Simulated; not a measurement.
# HoSe, a composed functional: a self-consistent calculation at fixed positions

Program: an electronic-structure code (development build), plane waves with its own PAW datasets. The cell is a known structure type with other elements put in, at an estimated volume. It was generated, and needn't be a real material.

## Input

Lengths are in Å, energies in eV and positions fractional. Keys for the starting density, mixing and convergence are left out.

```yaml
crystal:
  lattice:
    - [0.0, 3.013589, 3.013589]
    - [3.013589, 0.0, 3.013589]
    - [3.013589, 3.013589, 0.0]
  atoms:
    - { symbol: Ho, position: [0.5, 0.5, 0.5], spin: 4.0 }
    - { symbol: Se, position: [0.0, 0.0, 0.0] }
kpoints:
  mp_grid: { grid: [3, 3, 3], shift: [0, 0, 0] }
magnetization:
  spin_polarized: true
scf:
  occupations: { method: fermi_dirac }
hamiltonian:
  pseudopotentials: { kind: paw }
  xc:
    exchange: pbe
    correlation: pbe
    exx: { coeff: 0.141, omega: 0.288 }
basis:
  ecutwfc: 420
```

## Result

The hybrid ran on the mesh above. Its free energy and density were then corrected to a 5×5×5 mesh, by adding the change that a PBE run showed between the two meshes.

- Free energy: -16793.2113 eV per cell, -8396.6056 eV per atom (its zero depends on the PAW datasets)
- Valence electrons: 37
- Spin: collinear
- Total spin moment of the cell: about 3.3 μB

Electrons near each atom are the smooth valence density's integral over a sphere (radii in Å: Ho 1.40, Se 1.40). The spheres may overlap, only waves up to 11 Å⁻¹ are summed, and the values aren't ionic charges. The spin moments are the program's own, from other spheres that don't overlap.

| Atom | Electrons | Spin moment, μB |
|---|---|---|
| Ho 1 | 18.83 | 3.46 |
| Se 2 | 15.14 | -0.01 |

Long-wave Fourier components of the smooth valence density, as its integral over the cell times exp(-iG·r), in electrons:

| h k l | d, Å | Re | Im |
|---|---|---|---|
| 0 1 0 | 3.480 | -2.89 | 0.00 |
| 1 0 0 | 3.480 | -2.89 | 0.00 |
| 0 0 1 | 3.480 | -2.89 | 0.00 |
| 1 1 1 | 3.480 | -2.89 | 0.00 |
| 0 1 1 | 3.014 | 24.6 | 0.00 |
| 1 0 1 | 3.014 | 24.6 | 0.00 |
| 1 1 0 | 3.014 | 24.6 | 0.00 |
| 0 1 -1 | 2.131 | 18.4 | 0.00 |
| 1 0 -1 | 2.131 | 18.4 | 0.00 |
| 1 1 2 | 2.131 | 18.4 | 0.00 |
| 1 2 1 | 2.131 | 18.4 | 0.00 |
| 1 -1 0 | 2.131 | 18.4 | 0.00 |
| 2 1 1 | 2.131 | 18.4 | 0.00 |
| 0 2 1 | 1.817 | -1.40 | 0.00 |

This state isn't known to be the ground state. An open f shell has many self-consistent states, and a run often ends in a higher one.
